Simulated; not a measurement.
# NaCd4As3, r2SCAN: a self-consistent calculation at fixed positions

Program: an electronic-structure code (development build), plane waves with its own PAW datasets. The cell is strained, with displaced atoms. It was generated, and needn't be a real material.

## Input

Lengths are in Å, energies in eV and positions fractional. Keys for the starting density, mixing and convergence are left out.

```yaml
crystal:
  lattice:
    - [2.161286, 4.085485, 0.008475]
    - [-2.23885, 4.130266, 0.047044]
    - [-0.071351, -2.657798, 11.491994]
  atoms:
    - { symbol: Na, position: [0.490393, 0.507285, 0.495647] }
    - { symbol: Cd, position: [0.114117, 0.085229, 0.296104] }
    - { symbol: Cd, position: [0.901313, 0.922013, 0.721351] }
    - { symbol: Cd, position: [0.3173, 0.281841, 0.90431] }
    - { symbol: Cd, position: [0.72872, 0.695403, 0.104223] }
    - { symbol: As, position: [0.230466, 0.204731, 0.652684] }
    - { symbol: As, position: [0.781215, 0.783495, 0.341198] }
    - { symbol: As, position: [0.022387, 0.994397, 0.999714] }
kpoints:
  mp_grid: { grid: [5, 5, 2], shift: [0.5, 0.5, 0.5] }
magnetization:
  spin_polarized: false
scf:
  occupations: { method: methfessel_paxton, width: 0.0944 }
  lower_state_search: "off"
hamiltonian:
  pseudopotentials: { kind: paw }
  xc: r2scan
basis:
  ecutwfc: 500
```

## Result

- Free energy: -49157.1788 eV per cell, -6144.6474 eV per atom (its zero depends on the PAW datasets)
- Energy extrapolated to zero smearing: -49157.1789 eV per cell
- Valence electrons: 134
- k-points at the start of the run: 25
- Spin: not polarised

Electrons near each atom are the smooth valence density's integral over a sphere (radii in Å: Na 1.40, Cd 1.40, As 1.40). The spheres may overlap, only waves up to 11 Å⁻¹ are summed, and the values aren't ionic charges.

| Atom | Electrons |
|---|---|
| Na 1 | 8.20 |
| Cd 2 | 18.70 |
| Cd 3 | 18.66 |
| Cd 4 | 18.60 |
| Cd 5 | 18.62 |
| As 6 | 14.01 |
| As 7 | 14.09 |
| As 8 | 14.01 |

Long-wave Fourier components of the smooth valence density, as its integral over the cell times exp(-iG·r), in electrons:

| h k l | d, Å | Re | Im |
|---|---|---|---|
| 0 0 1 | 11.508 | 11.9 | -0.84 |
| 0 0 2 | 5.754 | -9.20 | 2.91 |
| 1 1 -1 | 4.072 | 22.5 | -1.14 |
| 1 1 0 | 4.008 | -17.5 | -0.04 |
| 0 1 0 | 3.894 | 28.9 | -0.23 |
| 0 0 3 | 3.836 | 37.4 | -1.74 |
| 1 0 0 | 3.820 | 23.7 | -2.14 |
| 0 1 -1 | 3.796 | -18.5 | -2.63 |
| 1 0 -1 | 3.762 | -13.3 | 2.68 |
| 1 1 -2 | 3.689 | 18.9 | -3.16 |
| 0 1 1 | 3.591 | 23.5 | 3.15 |
| 1 1 1 | 3.551 | -35.6 | 5.55 |
| 1 0 1 | 3.503 | 21.1 | -0.54 |
| 1 0 -2 | 3.373 | -34.7 | -2.12 |

This state isn't known to be the ground state.
